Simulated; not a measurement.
# Te6Ta4, PBE: a self-consistent calculation at fixed positions

Program: an electronic-structure code (development build), plane waves with its own PAW datasets. The cell matches entry 1539830 of the Crystallography Open Database, at 1.027 times its volume per atom.

## Input

Lengths are in Å, energies in eV and positions fractional. Keys for the starting density, mixing and convergence are left out.

```yaml
crystal:
  lattice:
    - [0.0, 3.526092, 0.0]
    - [0.374522, -1.763046, 7.283786]
    - [10.326556, -1.763046, 0.0]
  atoms:
    - { symbol: Te, position: [0.10522, 0.23811, 0.97233] }
    - { symbol: Te, position: [0.89478, 0.76189, 0.02767] }
    - { symbol: Ta, position: [0.2301, 0.07108, 0.38912] }
    - { symbol: Ta, position: [0.7699, 0.92892, 0.61088] }
    - { symbol: Ta, position: [0.41688, 0.97715, 0.85661] }
    - { symbol: Ta, position: [0.58312, 0.02285, 0.14339] }
    - { symbol: Te, position: [0.18734, 0.66164, 0.71304] }
    - { symbol: Te, position: [0.81266, 0.33836, 0.28696] }
    - { symbol: Te, position: [0.43128, 0.22389, 0.63867] }
    - { symbol: Te, position: [0.56872, 0.77611, 0.36133] }
kpoints:
  mp_grid: { grid: [5, 3, 2], shift: [0.0, 0.5, 0.5] }
magnetization:
  spin_polarized: false
scf:
  occupations: { method: fermi_dirac }
  lower_state_search: "off"
hamiltonian:
  pseudopotentials: { kind: paw }
  xc: pbe
basis:
  ecutwfc: 420
```

## Result

- Free energy: -81612.3082 eV per cell, -8161.2308 eV per atom (its zero depends on the PAW datasets)
- Energy extrapolated to zero smearing: -81612.2381 eV per cell
- Valence electrons: 148
- k-points at the start of the run: 15
- Spin: not polarised

Electrons near each atom are the smooth valence density's integral over a sphere (radii in Å: Te 1.40, Ta 1.40). The spheres may overlap, only waves up to 11 Å⁻¹ are summed, and the values aren't ionic charges.

| Atom | Electrons |
|---|---|
| Te 1 | 14.19 |
| Te 2 | 14.19 |
| Ta 3 | 11.20 |
| Ta 4 | 11.20 |
| Ta 5 | 11.15 |
| Ta 6 | 11.15 |
| Te 7 | 14.20 |
| Te 8 | 14.20 |
| Te 9 | 14.24 |
| Te 10 | 14.24 |

Long-wave Fourier components of the smooth valence density, as its integral over the cell times exp(-iG·r), in electrons:

| h k l | d, Å | Re | Im |
|---|---|---|---|
| 0 0 1 | 10.313 | -0.18 | 0.00 |
| 0 1 0 | 7.284 | 34.8 | 0.00 |
| 0 1 1 | 6.099 | -4.92 | 0.00 |
| 0 1 -1 | 5.811 | 6.35 | 0.00 |
| 0 0 2 | 5.157 | -4.34 | 0.00 |
| 0 1 2 | 4.314 | 10.2 | 0.00 |
| 0 1 -2 | 4.110 | 11.6 | 0.00 |
| 0 2 0 | 3.642 | -26.4 | 0.00 |
| 0 2 1 | 3.491 | 9.36 | 0.00 |
| 0 0 3 | 3.438 | 43.4 | 0.00 |
| 1 0 0 | 3.387 | -5.38 | 0.00 |
| 1 -1 -1 | 3.387 | -5.38 | 0.00 |
| 0 2 -1 | 3.380 | -16.6 | 0.00 |
| 1 0 -1 | 3.374 | -6.74 | 0.00 |

This state isn't known to be the ground state.
